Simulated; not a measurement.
# HgSb2O6, r2SCAN: a self-consistent calculation at fixed positions

Program: an electronic-structure code (development build), plane waves with its own PAW datasets. The cell is a known structure type with other elements put in, then strained and with its atoms displaced. It was generated, and needn't be a real material.

## Input

Lengths are in Å, energies in eV and positions fractional. Keys for the starting density, mixing and convergence are left out.

```yaml
crystal:
  lattice:
    - [5.002987, -0.014016, 0.01986]
    - [-2.513631, 4.351708, -0.061956]
    - [0.020414, -0.061747, 5.146441]
  atoms:
    - { symbol: Hg, position: [0.974593, 0.970945, 0.01632] }
    - { symbol: Sb, position: [0.372624, 0.698306, 0.499135] }
    - { symbol: Sb, position: [0.617605, 0.305582, 0.505822] }
    - { symbol: O, position: [0.35482, 0.982287, 0.304178] }
    - { symbol: O, position: [0.005264, 0.378228, 0.256806] }
    - { symbol: O, position: [0.649374, 0.631581, 0.313592] }
    - { symbol: O, position: [0.019017, 0.649169, 0.690556] }
    - { symbol: O, position: [0.611417, 0.004563, 0.689669] }
    - { symbol: O, position: [0.417856, 0.39972, 0.669669] }
kpoints:
  mp_grid: { grid: [4, 4, 4], shift: [0.5, 0.5, 0.5] }
magnetization:
  spin_polarized: false
scf:
  occupations: { method: fermi_dirac }
  lower_state_search: "off"
hamiltonian:
  pseudopotentials: { kind: paw }
  xc: r2scan
basis:
  ecutwfc: 500
```

## Result

- Free energy: -30224.8047 eV per cell, -3358.3116 eV per atom (its zero depends on the PAW datasets)
- Energy extrapolated to zero smearing: -30224.8047 eV per cell
- Valence electrons: 86
- k-points at the start of the run: 32
- Spin: not polarised

Electrons near each atom are the smooth valence density's integral over a sphere (radii in Å: Hg 1.40, Sb 1.40, O 0.95). The spheres may overlap, only waves up to 11 Å⁻¹ are summed, and the values aren't ionic charges.

| Atom | Electrons |
|---|---|
| Hg 1 | 18.34 |
| Sb 2 | 15.48 |
| Sb 3 | 16.04 |
| O 4 | 6.05 |
| O 5 | 5.67 |
| O 6 | 5.99 |
| O 7 | 5.80 |
| O 8 | 6.16 |
| O 9 | 6.33 |

Long-wave Fourier components of the smooth valence density, as the integral over the cell of the density times exp(-iG·r), in electrons:

| h k l | d, Å | Re | Im |
|---|---|---|---|
| 0 0 1 | 5.145 | -18.1 | -2.07 |
| 1 -1 0 | 4.346 | 1.73 | -2.54 |
| 0 1 0 | 4.344 | 3.74 | 4.73 |
| 1 0 0 | 4.325 | -4.76 | 2.05 |
| 0 1 -1 | 3.359 | 20.3 | 2.04 |
| 1 -1 1 | 3.351 | 22.0 | -0.04 |
| 1 0 -1 | 3.319 | 30.7 | 6.11 |
| 1 0 1 | 3.302 | 29.7 | -1.09 |
| 1 -1 -1 | 3.290 | 19.7 | 3.42 |
| 0 1 1 | 3.281 | 20.2 | -0.17 |
| 0 0 2 | 2.573 | 8.14 | -5.89 |
| 1 -2 0 | 2.512 | 12.3 | -1.38 |
| 2 -1 0 | 2.501 | 13.3 | 4.75 |
| 1 1 0 | 2.500 | 14.3 | 3.65 |

This state isn't known to be the ground state.
